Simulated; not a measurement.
# Ga2Au, PBE: a self-consistent calculation at fixed positions

Program: an electronic-structure code (development build), plane waves with its own PAW datasets. The cell is a known structure type with other elements put in, at an estimated volume. It was generated, and needn't be a real material.

## Input

Lengths are in Å, energies in eV and positions fractional. Keys for the starting density, mixing and convergence are left out.

```yaml
crystal:
  lattice:
    - [0.0, 3.282642, 0.0]
    - [3.282642, 0.0, 0.0]
    - [1.641321, 1.641321, -5.768702]
  atoms:
    - { symbol: Ga, position: [0.34, 0.34, 0.32] }
    - { symbol: Ga, position: [0.66, 0.66, 0.68] }
    - { symbol: Au, position: [0.0, 0.0, 0.0] }
kpoints:
  mp_grid: { grid: [6, 6, 3], shift: [0.5, 0.5, 0.5] }
magnetization:
  spin_polarized: false
scf:
  occupations: { method: gaussian, width: 0.2712 }
  lower_state_search: "off"
hamiltonian:
  pseudopotentials: { kind: paw }
  xc: pbe
basis:
  ecutwfc: 420
```

## Result

- Free energy: -20715.4771 eV per cell, -6905.1590 eV per atom (its zero depends on the PAW datasets)
- Energy extrapolated to zero smearing: -20715.4575 eV per cell
- Valence electrons: 45
- k-points at the start of the run: 33
- Spin: not polarised

Electrons near each atom are the smooth valence density's integral over a sphere (radii in Å: Ga 1.40, Au 1.40). The spheres may overlap, only waves up to 11 Å⁻¹ are summed, and the values aren't ionic charges.

| Atom | Electrons |
|---|---|
| Ga 1 | 11.73 |
| Ga 2 | 11.73 |
| Au 3 | 17.73 |

Long-wave Fourier components of the smooth valence density, as the integral over the cell of the density times exp(-iG·r), in electrons:

| h k l | d, Å | Re | Im |
|---|---|---|---|
| 0 0 1 | 5.769 | 6.71 | 0.00 |
| 0 1 0 | 3.157 | 2.30 | 0.00 |
| 0 1 1 | 3.157 | 2.30 | 0.00 |
| 1 0 0 | 3.157 | 2.30 | 0.00 |
| 1 0 1 | 3.157 | 2.30 | 0.00 |
| 0 0 2 | 2.884 | 0.07 | 0.00 |
| 0 1 2 | 2.497 | 25.7 | 0.00 |
| 0 1 -1 | 2.497 | 25.7 | 0.00 |
| 1 0 2 | 2.497 | 25.7 | 0.00 |
| 1 0 -1 | 2.497 | 25.7 | 0.00 |
| 1 1 1 | 2.321 | 24.3 | 0.00 |
| 1 -1 0 | 2.321 | 24.3 | 0.00 |
| 1 1 0 | 2.153 | 1.64 | 0.00 |
| 1 1 2 | 2.153 | 1.64 | 0.00 |

This state isn't known to be the ground state.
